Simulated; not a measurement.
# Cl4Be2, PBE: a self-consistent calculation at fixed positions

Program: an electronic-structure code (development build), plane waves with its own PAW datasets. The cell matches entry 1526848 of the Crystallography Open Database, at 1.041 times its volume per atom.

## Input

Lengths are in Å, energies in eV and positions fractional. Keys for the starting density, mixing and convergence are left out.

```yaml
crystal:
  lattice:
    - [0.0, 0.0, 5.297527]
    - [5.35631, 0.0, 0.0]
    - [2.678155, 4.969662, -2.648764]
  atoms:
    - { symbol: Cl, position: [0.11171, 0.09529, 0.22342] }
    - { symbol: Cl, position: [0.88829, 0.90471, 0.77658] }
    - { symbol: Cl, position: [0.38829, 0.31871, 0.77658] }
    - { symbol: Cl, position: [0.61171, 0.68129, 0.22342] }
    - { symbol: Be, position: [0.25, 0.0, 0.0] }
    - { symbol: Be, position: [0.75, 0.0, 0.0] }
kpoints:
  mp_grid: { grid: [4, 4, 4], shift: [0.0, 0.0, 0.5] }
magnetization:
  spin_polarized: false
scf:
  occupations: { method: fermi_dirac }
  lower_state_search: "off"
hamiltonian:
  pseudopotentials: { kind: paw }
  xc: pbe
basis:
  ecutwfc: 420
```

## Result

- Free energy: -4512.0705 eV per cell, -752.0117 eV per atom (its zero depends on the PAW datasets)
- Energy extrapolated to zero smearing: -4512.0705 eV per cell
- Valence electrons: 32
- k-points at the start of the run: 17
- Spin: not polarised

Electrons near each atom are the smooth valence density's integral over a sphere (radii in Å: Cl 1.28, Be 1.31). The spheres may overlap, only waves up to 11 Å⁻¹ are summed, and the values aren't ionic charges.

| Atom | Electrons |
|---|---|
| Cl 1 | 6.29 |
| Cl 2 | 6.29 |
| Cl 3 | 6.29 |
| Cl 4 | 6.29 |
| Be 5 | 2.46 |
| Be 6 | 2.46 |

Long-wave Fourier components of the smooth valence density, as its integral over the cell times exp(-iG·r), in electrons:

| h k l | d, Å | Re | Im |
|---|---|---|---|
| 0 0 1 | 4.970 | 5.97 | 0.00 |
| 0 1 0 | 4.715 | 6.47 | 0.00 |
| 0 1 1 | 4.715 | 6.47 | 0.00 |
| 1 1 -1 | 3.002 | 13.3 | 0.00 |
| 1 -1 -2 | 3.002 | -13.3 | 0.00 |
| 1 1 1 | 3.002 | -13.3 | 0.00 |
| 1 -1 0 | 3.002 | 13.3 | 0.00 |
| 0 1 2 | 2.818 | -1.02 | 0.00 |
| 0 1 -1 | 2.818 | -1.02 | 0.00 |
| 0 2 1 | 2.678 | -9.06 | 0.00 |
| 2 0 -1 | 2.649 | 11.0 | 0.00 |
| 0 0 2 | 2.485 | -8.81 | 0.00 |
| 0 2 0 | 2.358 | -0.98 | 0.00 |
| 0 2 2 | 2.358 | -0.98 | 0.00 |

This state isn't known to be the ground state.
